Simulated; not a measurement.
# ErCo2Si2, PBE: a self-consistent calculation at fixed positions

Program: an electronic-structure code (development build), plane waves with its own PAW datasets. The cell is strained, with displaced atoms. It was generated, and needn't be a real material.

## Input

Lengths are in Å, energies in eV and positions fractional. Keys for the starting density, mixing and convergence are left out.

```yaml
crystal:
  lattice:
    - [0.018944, 3.921576, -0.043074]
    - [3.907056, 0.018944, 0.029158]
    - [1.92648, 2.024208, -4.865206]
  atoms:
    - { symbol: Er, position: [0.006361, 0.003606, 0.970877] }
    - { symbol: Co, position: [0.769993, 0.205182, 0.506622] }
    - { symbol: Co, position: [0.227779, 0.745681, 0.519087] }
    - { symbol: Si, position: [0.400229, 0.360218, 0.26906] }
    - { symbol: Si, position: [0.629187, 0.622374, 0.743371] }
kpoints:
  mp_grid: { grid: [5, 5, 4], shift: [0.0, 0.5, 0.0] }
magnetization:
  spin_polarized: false
scf:
  occupations: { method: fermi_dirac }
  lower_state_search: "off"
hamiltonian:
  pseudopotentials: { kind: paw }
  xc: pbe
basis:
  ecutwfc: 420
```

## Result

- Free energy: -23613.4007 eV per cell, -4722.6801 eV per atom (its zero depends on the PAW datasets)
- Energy extrapolated to zero smearing: -23613.0978 eV per cell
- Valence electrons: 64
- k-points at the start of the run: 51
- Spin: not polarised

Electrons near each atom are the smooth valence density's integral over a sphere (radii in Å: Er 1.40, Co 1.39, Si 1.40). The spheres may overlap, only waves up to 11 Å⁻¹ are summed, and the values aren't ionic charges.

| Atom | Electrons |
|---|---|
| Er 1 | 20.06 |
| Co 2 | 17.17 |
| Co 3 | 17.17 |
| Si 4 | 3.75 |
| Si 5 | 3.97 |

Long-wave Fourier components of the smooth valence density, as its integral over the cell times exp(-iG·r), in electrons:

| h k l | d, Å | Re | Im |
|---|---|---|---|
| 0 0 1 | 4.857 | -12.4 | 5.80 |
| 1 0 1 | 3.664 | 11.5 | 2.80 |
| 0 1 0 | 3.644 | 17.4 | 0.06 |
| 1 0 0 | 3.608 | 17.3 | -0.36 |
| 0 1 1 | 3.606 | 9.15 | 2.21 |
| 1 1 1 | 2.781 | -8.78 | -0.46 |
| 1 -1 0 | 2.754 | -7.74 | 2.94 |
| 1 0 2 | 2.524 | 14.3 | 3.74 |
| 0 1 -1 | 2.512 | 11.4 | -3.00 |
| 0 1 2 | 2.475 | 17.3 | 4.17 |
| 1 0 -1 | 2.470 | 9.18 | -3.17 |
| 0 0 2 | 2.429 | 32.4 | 0.94 |
| 1 -1 1 | 2.423 | 33.1 | -2.82 |
| 1 1 2 | 2.419 | 33.7 | 3.72 |

This state isn't known to be the ground state.
